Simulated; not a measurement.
# Sn3Rh6, PBE: a self-consistent calculation at fixed positions

Program: an electronic-structure code (development build), plane waves with its own PAW datasets. The cell is a known structure type with other elements put in, then strained and with its atoms displaced. It was generated, and needn't be a real material.

## Input

Lengths are in Å, energies in eV and positions fractional. Keys for the starting density, mixing and convergence are left out.

```yaml
crystal:
  lattice:
    - [3.476419, 5.972722, -0.088015]
    - [-3.517839, 5.996636, -0.004543]
    - [-0.044187, -0.028289, 3.681675]
  atoms:
    - { symbol: Sn, position: [0.736683, 0.247422, 0.005677] }
    - { symbol: Sn, position: [0.270569, 0.005992, 0.043804] }
    - { symbol: Sn, position: [0.021436, 0.752821, 0.975175] }
    - { symbol: Rh, position: [0.961084, 0.014769, 0.451302] }
    - { symbol: Rh, position: [0.295081, 0.373787, 0.044576] }
    - { symbol: Rh, position: [0.690396, 0.723142, 0.967929] }
    - { symbol: Rh, position: [0.380814, 0.586736, 0.50976] }
    - { symbol: Rh, position: [0.591896, 0.023801, 0.56336] }
    - { symbol: Rh, position: [0.977582, 0.423584, 0.558947] }
kpoints:
  mp_grid: { grid: [3, 3, 5], shift: [0.5, 0.0, 0.5] }
magnetization:
  spin_polarized: false
scf:
  occupations: { method: fermi_dirac }
  lower_state_search: "off"
hamiltonian:
  pseudopotentials: { kind: paw }
  xc: pbe
basis:
  ecutwfc: 420
```

## Result

- Free energy: -56486.9674 eV per cell, -6276.3297 eV per atom (its zero depends on the PAW datasets)
- Energy extrapolated to zero smearing: -56486.8056 eV per cell
- Valence electrons: 144
- k-points at the start of the run: 23
- Spin: not polarised

Electrons near each atom are the smooth valence density's integral over a sphere (radii in Å: Sn 1.40, Rh 1.40). The spheres may overlap, only waves up to 11 Å⁻¹ are summed, and the values aren't ionic charges.

| Atom | Electrons |
|---|---|
| Sn 1 | 12.59 |
| Sn 2 | 12.38 |
| Sn 3 | 12.88 |
| Rh 4 | 16.94 |
| Rh 5 | 16.49 |
| Rh 6 | 16.45 |
| Rh 7 | 16.11 |
| Rh 8 | 16.32 |
| Rh 9 | 16.08 |

Long-wave Fourier components of the smooth valence density, as the integral over the cell of the density times exp(-iG·r), in electrons:

| h k l | d, Å | Re | Im |
|---|---|---|---|
| 0 1 0 | 6.056 | 2.87 | 0.89 |
| 1 0 0 | 6.019 | 5.47 | 1.73 |
| 1 1 0 | 5.984 | -2.41 | 13.1 |
| 0 0 1 | 3.681 | 4.86 | 3.88 |
| 1 -1 0 | 3.496 | 3.68 | 13.9 |
| 1 2 0 | 3.476 | 7.99 | -4.15 |
| 2 1 0 | 3.454 | 11.9 | -9.06 |
| 1 0 -1 | 3.181 | 4.19 | -1.20 |
| 0 1 1 | 3.163 | -7.23 | 0.47 |
| 1 1 -1 | 3.157 | -11.7 | 9.55 |
| 0 1 -1 | 3.127 | 1.25 | 8.08 |
| 1 1 1 | 3.114 | -11.4 | -9.10 |
| 1 0 1 | 3.101 | -12.6 | -4.72 |
| 0 2 0 | 3.028 | 13.6 | 0.73 |

This state isn't known to be the ground state.
